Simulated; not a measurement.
# Br3Rb2I2Pd, a composed functional: a self-consistent calculation at fixed positions

Program: an electronic-structure code (development build), plane waves with its own PAW datasets. The cell is a crystal's, with a point defect. It was generated, and needn't be a real material.

## Input

Lengths are in Å, energies in eV and positions fractional. Keys for the starting density, mixing and convergence are left out.

```yaml
crystal:
  lattice:
    - [-4.295803, 4.570358, 4.693741]
    - [4.251645, -4.303637, 4.403983]
    - [4.234153, 4.241988, -4.445141]
  atoms:
    - { symbol: Br, position: [0.222474, 0.814231, 0.032762] }
    - { symbol: Br, position: [0.79533, 0.790179, 0.605055] }
    - { symbol: Br, position: [0.802921, 0.212721, 0.014785] }
    - { symbol: Rb, position: [0.260267, 0.753831, 0.498296] }
    - { symbol: Rb, position: [0.716608, 0.225923, 0.469933] }
    - { symbol: I, position: [0.344496, 0.349261, 0.01168] }
    - { symbol: I, position: [0.655084, 0.662871, 0.9984] }
    - { symbol: Pd, position: [0.017885, 0.001555, 0.997142] }
kpoints:
  mp_grid: { grid: [3, 3, 3], shift: [0.0, 0.5, 0.0] }
magnetization:
  spin_polarized: false
scf:
  occupations: { method: fermi_dirac, width: 0.0608 }
  lower_state_search: "off"
hamiltonian:
  pseudopotentials: { kind: paw }
  xc:
    exchange: { pbe: { weight: 1.0, kappa: 1.066, mu: 0.1316 } }
    correlation: pbe
basis:
  ecutwfc: 420
```

## Result

- Free energy: -36415.5244 eV per cell, -4551.9406 eV per atom (its zero depends on the PAW datasets)
- Energy extrapolated to zero smearing: -36415.4848 eV per cell
- Valence electrons: 91
- k-points at the start of the run: 14
- Spin: not polarised

Electrons near each atom are the smooth valence density's integral over a sphere (radii in Å: Br 1.40, Rb 1.40, I 1.40, Pd 1.40). The spheres may overlap, only waves up to 11 Å⁻¹ are summed, and the values aren't ionic charges.

| Atom | Electrons |
|---|---|
| Br 1 | 6.10 |
| Br 2 | 6.10 |
| Br 3 | 6.03 |
| Rb 4 | 7.43 |
| Rb 5 | 7.43 |
| I 6 | 15.01 |
| I 7 | 15.01 |
| Pd 8 | 17.18 |

Long-wave Fourier components of the smooth valence density, as its integral over the cell times exp(-iG·r), in electrons:

| h k l | d, Å | Re | Im |
|---|---|---|---|
| 1 0 0 | 6.511 | 1.90 | 3.55 |
| 1 0 -1 | 6.230 | 6.67 | -7.81 |
| 0 1 0 | 6.173 | 5.97 | 5.87 |
| 1 -1 0 | 6.151 | 27.3 | -0.83 |
| 0 1 -1 | 6.148 | 6.01 | -5.52 |
| 0 0 1 | 6.066 | 38.4 | -0.25 |
| 1 1 -1 | 4.543 | 5.58 | -2.01 |
| 1 -1 1 | 4.400 | 40.2 | 4.53 |
| 1 -1 -1 | 4.242 | 40.0 | -4.83 |
| 2 0 -1 | 3.739 | 10.7 | -2.67 |
| 1 1 0 | 3.696 | 18.5 | 0.80 |
| 2 -1 0 | 3.681 | -3.01 | 0.86 |
| 1 0 1 | 3.633 | -0.11 | -3.14 |
| 2 -1 -1 | 3.582 | -5.19 | -7.87 |

This state isn't known to be the ground state.
